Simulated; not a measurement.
# N2Zr2Cl2, r2SCAN: a self-consistent calculation at fixed positions

Program: an electronic-structure code (development build), plane waves with its own PAW datasets. The cell matches entry 1537492 of the Crystallography Open Database, at 0.969 times its volume per atom.

## Input

Lengths are in Å, energies in eV and positions fractional. Keys for the starting density, mixing and convergence are left out.

```yaml
crystal:
  lattice:
    - [2.05942194, 0.0, 0.0]
    - [-1.02971097, 1.78351284, 0.0]
    - [0.0, 0.0, 9.13825188]
  atoms:
    - { symbol: "N", position: [0.3333, 0.6666, 0.1] }
    - { symbol: "N", position: [0.6666, 0.3333, 0.9] }
    - { symbol: Zr, position: [0.0, 0.0, 0.147] }
    - { symbol: Zr, position: [0.0, 0.0, 0.853] }
    - { symbol: Cl, position: [0.6666, 0.3333, 0.332] }
    - { symbol: Cl, position: [0.3333, 0.6666, 0.668] }
kpoints:
  mp_grid: { grid: [10, 10, 2], shift: [0.0, 0.0, 0.0] }
magnetization:
  spin_polarized: false
scf:
  occupations: { method: fermi_dirac, width: 0.0216 }
  lower_state_search: "off"
hamiltonian:
  pseudopotentials: { kind: paw }
  xc: r2scan
basis:
  ecutwfc: 500
```

## Result

- Free energy: -11162.6134 eV per cell, -1860.4356 eV per atom (its zero depends on the PAW datasets)
- Energy extrapolated to zero smearing: -11162.6096 eV per cell
- Valence electrons: 48
- k-points at the start of the run: 62
- Spin: not polarised

Electrons near each atom are the smooth valence density's integral over a sphere (radii in Å: N 1.02, Zr 1.40, Cl 1.28). The spheres may overlap, only waves up to 11 Å⁻¹ are summed, and the values aren't ionic charges.

| Atom | Electrons |
|---|---|
| N 1 | 10.91 |
| N 2 | 10.91 |
| Zr 3 | 23.63 |
| Zr 4 | 23.63 |
| Cl 5 | 8.91 |
| Cl 6 | 8.91 |

Long-wave Fourier components of the smooth valence density, as the integral over the cell of the density times exp(-iG·r), in electrons:

| h k l | d, Å | Re | Im |
|---|---|---|---|
| 0 0 1 | 9.138 | 14.7 | 0.00 |
| 0 0 2 | 4.569 | -7.63 | 0.00 |
| 0 0 3 | 3.046 | -7.27 | 0.00 |
| 0 0 4 | 2.285 | -13.8 | 0.00 |
| 0 0 5 | 1.828 | -5.87 | 0.00 |
| 0 1 0 | 1.784 | 1.99 | 0.00 |
| 1 0 0 | 1.784 | 1.99 | 0.00 |
| 1 -1 0 | 1.784 | 1.99 | 0.00 |
| 0 1 1 | 1.750 | 2.26 | 0.00 |
| 0 1 -1 | 1.750 | 1.17 | 0.00 |
| 1 0 1 | 1.750 | 1.17 | 0.00 |
| 1 0 -1 | 1.750 | 2.26 | 0.00 |
| 1 -1 1 | 1.750 | 2.26 | 0.00 |
| 1 -1 -1 | 1.750 | 1.17 | 0.00 |

This state isn't known to be the ground state.
